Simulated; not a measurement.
# Bi4Th2, r2SCAN: a self-consistent calculation at fixed positions

Program: an electronic-structure code (development build), plane waves with its own PAW datasets. The cell is strained, with displaced atoms. It was generated, and needn't be a real material.

## Input

Lengths are in Å, energies in eV and positions fractional. Keys for the starting density, mixing and convergence are left out.

```yaml
crystal:
  lattice:
    - [4.776303, 0.195112, 0.041391]
    - [0.195112, 4.544228, -0.186932]
    - [0.085675, -0.386932, 9.460004]
  atoms:
    - { symbol: Bi, position: [0.001512, 0.008524, 0.007398] }
    - { symbol: Bi, position: [0.485301, 0.490138, 0.001472] }
    - { symbol: Bi, position: [0.503965, 0.993748, 0.628655] }
    - { symbol: Bi, position: [0.996277, 0.499712, 0.379339] }
    - { symbol: Th, position: [0.504096, 0.013315, 0.287003] }
    - { symbol: Th, position: [0.988563, 0.504446, 0.721003] }
kpoints:
  mp_grid: { grid: [4, 4, 2], shift: [0.0, 0.5, 0.5] }
magnetization:
  spin_polarized: false
scf:
  occupations: { method: fermi_dirac, width: 0.1244 }
  lower_state_search: "off"
hamiltonian:
  pseudopotentials: { kind: paw }
  xc: r2scan
basis:
  ecutwfc: 500
```

## Result

- Free energy: -76136.8903 eV per cell, -12689.4817 eV per atom (its zero depends on the PAW datasets)
- Energy extrapolated to zero smearing: -76136.8335 eV per cell
- Valence electrons: 84
- k-points at the start of the run: 16
- Spin: not polarised

Electrons near each atom are the smooth valence density's integral over a sphere (radii in Å: Bi 1.40, Th 1.40). The spheres may overlap, only waves up to 11 Å⁻¹ are summed, and the values aren't ionic charges.

| Atom | Electrons |
|---|---|
| Bi 1 | 12.88 |
| Bi 2 | 12.88 |
| Bi 3 | 13.01 |
| Bi 4 | 13.01 |
| Th 5 | 8.41 |
| Th 6 | 8.41 |

Long-wave Fourier components of the smooth valence density, as the integral over the cell of the density times exp(-iG·r), in electrons:

| h k l | d, Å | Re | Im |
|---|---|---|---|
| 0 0 1 | 9.434 | 3.71 | -0.17 |
| 1 0 0 | 4.763 | 0.03 | 0.12 |
| 0 0 2 | 4.717 | 9.49 | -0.60 |
| 0 1 0 | 4.521 | -0.02 | -1.22 |
| 1 0 1 | 4.291 | -0.36 | -4.55 |
| 0 1 -1 | 4.216 | 1.12 | -3.65 |
| 1 0 -1 | 4.213 | 0.29 | 1.51 |
| 0 1 1 | 3.951 | -0.90 | 1.29 |
| 1 1 0 | 3.427 | -9.77 | 0.78 |
| 0 1 -2 | 3.408 | -1.28 | 14.1 |
| 1 0 2 | 3.391 | 0.79 | 12.2 |
| 1 0 -2 | 3.314 | 0.65 | -14.6 |
| 1 1 -1 | 3.270 | 30.7 | 1.81 |
| 1 1 1 | 3.174 | 30.9 | 0.10 |

This state isn't known to be the ground state.
